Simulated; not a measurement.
# Si2Y2Pd2, PBE with spin-orbit coupling: a self-consistent calculation at fixed positions

Program: an electronic-structure code (development build), plane waves with its own PAW datasets. The cell is a known structure type with other elements put in, at an estimated volume. It was generated, and needn't be a real material.

## Input

Lengths are in Å, energies in eV and positions fractional. Keys for the starting density, mixing and convergence are left out.

```yaml
crystal:
  lattice:
    - [4.144149, 0.0, 0.0]
    - [-2.072075, 3.588942, 0.0]
    - [0.0, 0.0, 7.292852]
  atoms:
    - { symbol: Si, position: [0.3333, 0.6667, 0.775] }
    - { symbol: Si, position: [0.6666, 0.3333, 0.275] }
    - { symbol: "Y", position: [0.0, 0.0, 0.0] }
    - { symbol: "Y", position: [0.0, 0.0, 0.5] }
    - { symbol: Pd, position: [0.3333, 0.6667, 0.234], spin: 1, spin_axis: [0.0, 0.0, 1.0] }
    - { symbol: Pd, position: [0.6666, 0.3333, 0.734], spin: 1, spin_axis: [0.0, 0.0, 1.0] }
kpoints:
  mp_grid: { grid: [5, 5, 3], shift: [0.0, 0.0, 0.0] }
magnetization:
  noncollinear: true
  spin_orbit: true
scf:
  occupations: { method: fermi_dirac }
hamiltonian:
  pseudopotentials: { kind: paw_fr }
  xc: pbe
basis:
  ecutwfc: 420
```

## Result

- Free energy: -22925.5917 eV per cell, -3820.9319 eV per atom (its zero depends on the PAW datasets)
- Energy extrapolated to zero smearing: -22925.5158 eV per cell
- Valence electrons: 66
- k-points at the start of the run: 40
- Spin: spinor wavefunctions, with every site's spin moment under 0.01 μB

Electrons near each atom are the smooth valence density's integral over a sphere (radii in Å: Si 1.40, Y 1.40, Pd 1.40). The spheres may overlap, only waves up to 11 Å⁻¹ are summed, and the values aren't ionic charges.

| Atom | Electrons |
|---|---|
| Si 1 | 3.69 |
| Si 2 | 3.69 |
| Y 3 | 8.97 |
| Y 4 | 8.97 |
| Pd 5 | 17.63 |
| Pd 6 | 17.63 |

Long-wave Fourier components of the smooth valence density, as the integral over the cell of the density times exp(-iG·r), in electrons:

| h k l | d, Å | Re | Im |
|---|---|---|---|
| 0 0 2 | 3.646 | -16.5 | -4.18 |
| 0 1 0 | 3.589 | -2.20 | 0.00 |
| 1 0 0 | 3.589 | -2.21 | 0.00 |
| 1 -1 0 | 3.589 | -2.21 | 0.00 |
| 0 1 1 | 3.220 | 18.9 | 2.53 |
| 0 1 -1 | 3.220 | -18.9 | 2.53 |
| 1 0 1 | 3.220 | -18.9 | -2.53 |
| 1 0 -1 | 3.220 | 18.9 | -2.52 |
| 1 -1 1 | 3.220 | 18.9 | 2.53 |
| 1 -1 -1 | 3.220 | -18.9 | 2.52 |
| 0 1 2 | 2.558 | 18.9 | 1.79 |
| 0 1 -2 | 2.558 | 18.9 | -1.79 |
| 1 0 2 | 2.558 | 18.9 | 1.79 |
| 1 0 -2 | 2.558 | 18.9 | -1.78 |

This state isn't known to be the ground state.
